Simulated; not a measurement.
# K2Si2Cd2, LDA +U with spin-orbit coupling: a self-consistent calculation at fixed positions

Program: an electronic-structure code (development build), plane waves with its own PAW datasets. The cell is a known structure type with other elements put in, then strained and with its atoms displaced. It was generated, and needn't be a real material.

## Input

Lengths are in Å, energies in eV and positions fractional. Keys for the starting density, mixing and convergence are left out.

```yaml
crystal:
  lattice:
    - [4.792154, 0.00253, 0.001984]
    - [-2.393886, 4.150461, -0.006565]
    - [0.003968, -0.012869, 9.56598]
  atoms:
    - { symbol: K, position: [0.988784, 0.988599, 0.986108] }
    - { symbol: K, position: [0.996581, 0.021393, 0.485056] }
    - { symbol: Si, position: [0.33724, 0.687628, 0.74886] }
    - { symbol: Si, position: [0.669721, 0.320267, 0.259118] }
    - { symbol: Cd, position: [0.323952, 0.62803, 0.245362] }
    - { symbol: Cd, position: [0.695766, 0.325856, 0.771466] }
kpoints:
  mp_grid: { grid: [4, 4, 2], shift: [0.5, 0.5, 0.5] }
magnetization:
  noncollinear: true
  spin_orbit: true
scf:
  occupations: { method: fermi_dirac }
hamiltonian:
  pseudopotentials: { kind: paw_fr }
  xc: lda
  hubbard:
    projectors: all-electron-ortho-atomic
    sites: [{ species: Cd, l: d, u: 4.14, j: 0.5 }]
basis:
  ecutwfc: 420
```

## Result

- Free energy: -20449.2077 eV per cell, -3408.2013 eV per atom (its zero depends on the PAW datasets)
- Energy extrapolated to zero smearing: -20449.1245 eV per cell
- Valence electrons: 66
- k-points at the start of the run: 16
- Spin: spinor wavefunctions, with every site's spin moment under 0.01 μB

Electrons near each atom are the smooth valence density's integral over a sphere (radii in Å: K 1.40, Si 1.40, Cd 1.40). The spheres may overlap, only waves up to 11 Å⁻¹ are summed, and the values aren't ionic charges.

| Atom | Electrons |
|---|---|
| K 1 | 7.84 |
| K 2 | 7.83 |
| Si 3 | 2.93 |
| Si 4 | 2.92 |
| Cd 5 | 18.75 |
| Cd 6 | 18.77 |

Eigenvalues of the Hubbard occupation matrices (spin and orbital together):

- Cd 5 4d: 0.99 0.99 1.00 1.00 1.00 1.00 1.00 1.00 1.00 1.00
- Cd 6 4d: 0.99 0.99 0.99 0.99 1.00 1.00 1.00 1.00 1.00 1.00

Long-wave Fourier components of the smooth valence density, as its integral over the cell times exp(-iG·r), in electrons:

| h k l | d, Å | Re | Im |
|---|---|---|---|
| 0 0 1 | 9.566 | 2.91 | -0.22 |
| 0 0 2 | 4.783 | -24.6 | 6.24 |
| 1 0 0 | 4.152 | -1.89 | 1.41 |
| 0 1 0 | 4.152 | -7.45 | -3.04 |
| 1 -1 0 | 4.149 | -6.02 | 4.38 |
| 0 1 -1 | 3.812 | -22.4 | -3.92 |
| 1 0 -1 | 3.810 | 24.2 | 0.08 |
| 1 -1 1 | 3.809 | 21.4 | -7.31 |
| 1 0 1 | 3.808 | -25.9 | 3.45 |
| 0 1 1 | 3.805 | 20.1 | 3.51 |
| 1 -1 -1 | 3.803 | -24.3 | 3.41 |
| 0 0 3 | 3.189 | -6.49 | 0.99 |
| 0 1 -2 | 3.139 | 22.8 | 0.87 |
| 1 -1 2 | 3.137 | 28.7 | -2.99 |

This state isn't known to be the ground state.
